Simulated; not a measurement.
# YbBr6LiRb2Cl, PBE: a self-consistent calculation at fixed positions

Program: an electronic-structure code (development build), plane waves with its own PAW datasets. The cell is a crystal's, with a point defect. It was generated, and needn't be a real material.

## Input

Lengths are in Å, energies in eV and positions fractional. Keys for the starting density, mixing and convergence are left out.

```yaml
crystal:
  lattice:
    - [-0.007388, 8.029224, -0.01419]
    - [8.047566, -0.007388, -0.030685]
    - [4.042074, 4.021085, -5.768077]
  atoms:
    - { symbol: Yb, position: [0.022504, 0.014288, 0.990385] }
    - { symbol: Br, position: [0.264931, 0.245946, 0.48458] }
    - { symbol: Br, position: [0.769532, 0.769424, 0.501532] }
    - { symbol: Li, position: [0.483261, 0.503251, 0.977964] }
    - { symbol: Br, position: [0.268772, 0.230329, 0.011047] }
    - { symbol: Br, position: [0.237353, 0.764472, 0.00454] }
    - { symbol: Br, position: [0.736729, 0.758298, 0.010674] }
    - { symbol: Br, position: [0.746793, 0.234435, 0.008988] }
    - { symbol: Rb, position: [0.729173, 0.23342, 0.515114] }
    - { symbol: Rb, position: [0.242902, 0.769187, 0.480946] }
    - { symbol: Cl, position: [0.468145, 0.563818, 0.228713] }
kpoints:
  mp_grid: { grid: [3, 3, 3], shift: [0.5, 0.5, 0.0] }
magnetization:
  spin_polarized: false
scf:
  occupations: { method: gaussian, width: 0.0282 }
  lower_state_search: "off"
hamiltonian:
  pseudopotentials: { kind: paw }
  xc: pbe
basis:
  ecutwfc: 420
```

## Result

- Free energy: -38324.8452 eV per cell, -3484.0768 eV per atom (its zero depends on the PAW datasets)
- Energy extrapolated to zero smearing: -38324.8452 eV per cell
- Valence electrons: 94
- k-points at the start of the run: 14
- Spin: not polarised

Electrons near each atom are the smooth valence density's integral over a sphere (radii in Å: Yb 1.40, Br 1.40, Li 1.40, Rb 1.40, Cl 1.28). The spheres may overlap, only waves up to 11 Å⁻¹ are summed, and the values aren't ionic charges.

| Atom | Electrons |
|---|---|
| Yb 1 | 22.12 |
| Br 2 | 6.28 |
| Br 3 | 6.09 |
| Li 4 | 2.63 |
| Br 5 | 6.13 |
| Br 6 | 6.15 |
| Br 7 | 6.60 |
| Br 8 | 6.10 |
| Rb 9 | 7.42 |
| Rb 10 | 7.43 |
| Cl 11 | 6.80 |

Long-wave Fourier components of the smooth valence density, as its integral over the cell times exp(-iG·r), in electrons:

| h k l | d, Å | Re | Im |
|---|---|---|---|
| 0 1 1 | 6.615 | 21.2 | 4.45 |
| 1 0 1 | 6.593 | 14.8 | 3.10 |
| 1 0 0 | 6.571 | 11.9 | -4.58 |
| 0 1 0 | 6.568 | 18.3 | 0.33 |
| 0 0 1 | 5.745 | 21.6 | -5.91 |
| 1 -1 0 | 5.689 | 25.2 | -0.68 |
| 1 1 1 | 5.679 | 20.2 | -10.5 |
| 1 1 2 | 4.055 | 18.8 | 0.88 |
| 1 -1 -1 | 4.048 | 21.1 | 3.16 |
| 1 -1 1 | 4.037 | 25.9 | -2.49 |
| 0 2 1 | 4.024 | 20.4 | -5.93 |
| 1 1 0 | 4.023 | 27.6 | -2.55 |
| 2 0 1 | 4.015 | 25.0 | -6.49 |
| 0 1 2 | 3.469 | 21.4 | -0.52 |

This state isn't known to be the ground state.
